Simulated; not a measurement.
# Bi2Cd2Br2S3Se, PBEsol: a self-consistent calculation at fixed positions

Program: an electronic-structure code (development build), plane waves with its own PAW datasets. The cell is a crystal's, with a point defect. It was generated, and needn't be a real material.

## Input

Lengths are in Å, energies in eV and positions fractional. Keys for the starting density, mixing and convergence are left out.

```yaml
crystal:
  lattice:
    - [0.004948, 4.049945, -0.004541]
    - [6.558715, -2.01697, -0.003025]
    - [0.188795, 0.011067, -9.695101]
  atoms:
    - { symbol: Bi, position: [0.280574, 0.576102, 0.303985] }
    - { symbol: Bi, position: [0.7514, 0.444058, 0.696856] }
    - { symbol: Cd, position: [0.996369, 0.993559, 0.492137] }
    - { symbol: Cd, position: [0.995911, 0.996129, 0.003499] }
    - { symbol: Br, position: [0.635621, 0.266389, 0.076581] }
    - { symbol: Br, position: [0.354502, 0.72208, 0.921978] }
    - { symbol: S, position: [0.923019, 0.848842, 0.25177] }
    - { symbol: Se, position: [0.080159, 0.155448, 0.740639] }
    - { symbol: S, position: [0.347161, 0.719897, 0.552183] }
    - { symbol: S, position: [0.643423, 0.298711, 0.443187] }
kpoints:
  mp_grid: { grid: [5, 3, 2], shift: [0.0, 0.0, 0.0] }
magnetization:
  spin_polarized: false
scf:
  occupations: { method: fermi_dirac }
  lower_state_search: "off"
hamiltonian:
  pseudopotentials: { kind: paw }
  xc: pbesol
total_charge: -1
basis:
  ecutwfc: 420
```

## Result

- Free energy: -54400.5164 eV per cell, -5440.0516 eV per atom (its zero depends on the PAW datasets)
- Energy extrapolated to zero smearing: -54400.4621 eV per cell
- Valence electrons: 119
- k-points at the start of the run: 16
- Spin: not polarised

Electrons near each atom are the smooth valence density's integral over a sphere (radii in Å: Bi 1.40, Cd 1.40, Br 1.40, S 1.32, Se 1.40). The spheres may overlap, only waves up to 11 Å⁻¹ are summed, and the values aren't ionic charges.

| Atom | Electrons |
|---|---|
| Bi 1 | 12.72 |
| Bi 2 | 12.73 |
| Cd 3 | 18.74 |
| Cd 4 | 18.70 |
| Br 5 | 6.08 |
| Br 6 | 6.07 |
| S 7 | 5.33 |
| Se 8 | 15.06 |
| S 9 | 5.29 |
| S 10 | 5.24 |

Long-wave Fourier components of the smooth valence density, as its integral over the cell times exp(-iG·r), in electrons:

| h k l | d, Å | Re | Im |
|---|---|---|---|
| 0 0 1 | 9.695 | -9.19 | 8.31 |
| 0 1 0 | 6.560 | 20.0 | -5.27 |
| 0 1 1 | 5.485 | 24.0 | 2.94 |
| 0 1 -1 | 5.383 | -8.92 | -3.65 |
| 0 0 2 | 4.848 | 10.5 | -0.23 |
| 0 1 2 | 3.937 | 25.3 | 7.33 |
| 1 0 0 | 3.872 | 33.6 | -3.67 |
| 1 -1 0 | 3.867 | 28.8 | 3.64 |
| 0 1 -2 | 3.861 | 42.0 | 7.80 |
| 1 0 1 | 3.606 | -5.90 | 8.78 |
| 1 -1 -1 | 3.597 | -4.41 | -5.72 |
| 1 -1 1 | 3.587 | 5.89 | 6.13 |
| 1 0 -1 | 3.586 | 4.79 | -8.01 |
| 0 2 0 | 3.280 | 22.8 | -7.28 |

This state isn't known to be the ground state.
